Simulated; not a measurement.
# Ni2P2Pr, r2SCAN: a self-consistent calculation at fixed positions

Program: an electronic-structure code (development build), plane waves with its own PAW datasets. The cell matches entry 1538580 of the Crystallography Open Database, at 1.001 times its volume per atom.

## Input

Lengths are in Å, energies in eV and positions fractional. Keys for the starting density, mixing and convergence are left out.

```yaml
crystal:
  lattice:
    - [-1.9766389, 1.9766389, 4.74803469]
    - [1.9766389, -1.9766389, 4.74803469]
    - [1.9766389, 1.9766389, -4.74803469]
  atoms:
    - { symbol: Ni, position: [0.75, 0.25, 0.5] }
    - { symbol: Ni, position: [0.25, 0.75, 0.5] }
    - { symbol: P, position: [0.375, 0.375, 0.0] }
    - { symbol: P, position: [0.625, 0.625, 0.0] }
    - { symbol: Pr, position: [0.0, 0.0, 0.0] }
kpoints:
  mp_grid: { grid: [5, 5, 6], shift: [0.5, 0.5, 0.5] }
magnetization:
  spin_polarized: true
scf:
  occupations: { method: fermi_dirac }
hamiltonian:
  pseudopotentials: { kind: paw }
  xc: r2scan
basis:
  ecutwfc: 500
```

## Result

- Free energy: -20162.9737 eV per cell, -4032.5947 eV per atom (its zero depends on the PAW datasets)
- Energy extrapolated to zero smearing: -20162.9287 eV per cell
- Valence electrons: 59
- k-points at the start of the run: 75 (the crystal's symmetry wasn't imposed)
- Spin: collinear
- Total spin moment of the cell: about 2.0 μB

Electrons near each atom are the smooth valence density's integral over a sphere (radii in Å: Ni 1.38, P 1.39, Pr 1.40). The spheres may overlap, only waves up to 11 Å⁻¹ are summed, and the values aren't ionic charges. The spin moments are the program's own, from other spheres that don't overlap.

| Atom | Electrons | Spin moment, μB |
|---|---|---|
| Ni 1 | 18.06 | -0.07 |
| Ni 2 | 18.06 | -0.07 |
| P 3 | 4.94 | -0.02 |
| P 4 | 4.94 | -0.02 |
| Pr 5 | 10.54 | 2.06 |

Long-wave Fourier components of the smooth valence density, as its integral over the cell times exp(-iG·r), in electrons:

| h k l | d, Å | Re | Im |
|---|---|---|---|
| 1 1 -1 | 4.748 | -23.0 | 0.00 |
| 0 1 0 | 3.650 | 3.62 | 0.00 |
| 0 1 -1 | 3.650 | 3.62 | 0.00 |
| 1 0 0 | 3.650 | 3.62 | 0.00 |
| 1 0 -1 | 3.650 | 3.62 | 0.00 |
| 0 0 1 | 2.795 | -18.4 | 0.00 |
| 1 -1 0 | 2.795 | -18.4 | 0.00 |
| 1 2 -2 | 2.471 | 5.51 | 0.00 |
| 1 2 -1 | 2.471 | 5.51 | 0.00 |
| 2 1 -1 | 2.471 | 5.51 | 0.00 |
| 2 1 -2 | 2.471 | 5.51 | 0.00 |
| 0 2 -1 | 2.409 | 28.0 | 0.00 |
| 1 1 0 | 2.409 | 28.0 | 0.00 |
| 1 1 -2 | 2.409 | 28.0 | 0.00 |

This state isn't known to be the ground state. An open f shell has many self-consistent states, and a run often ends in a higher one.
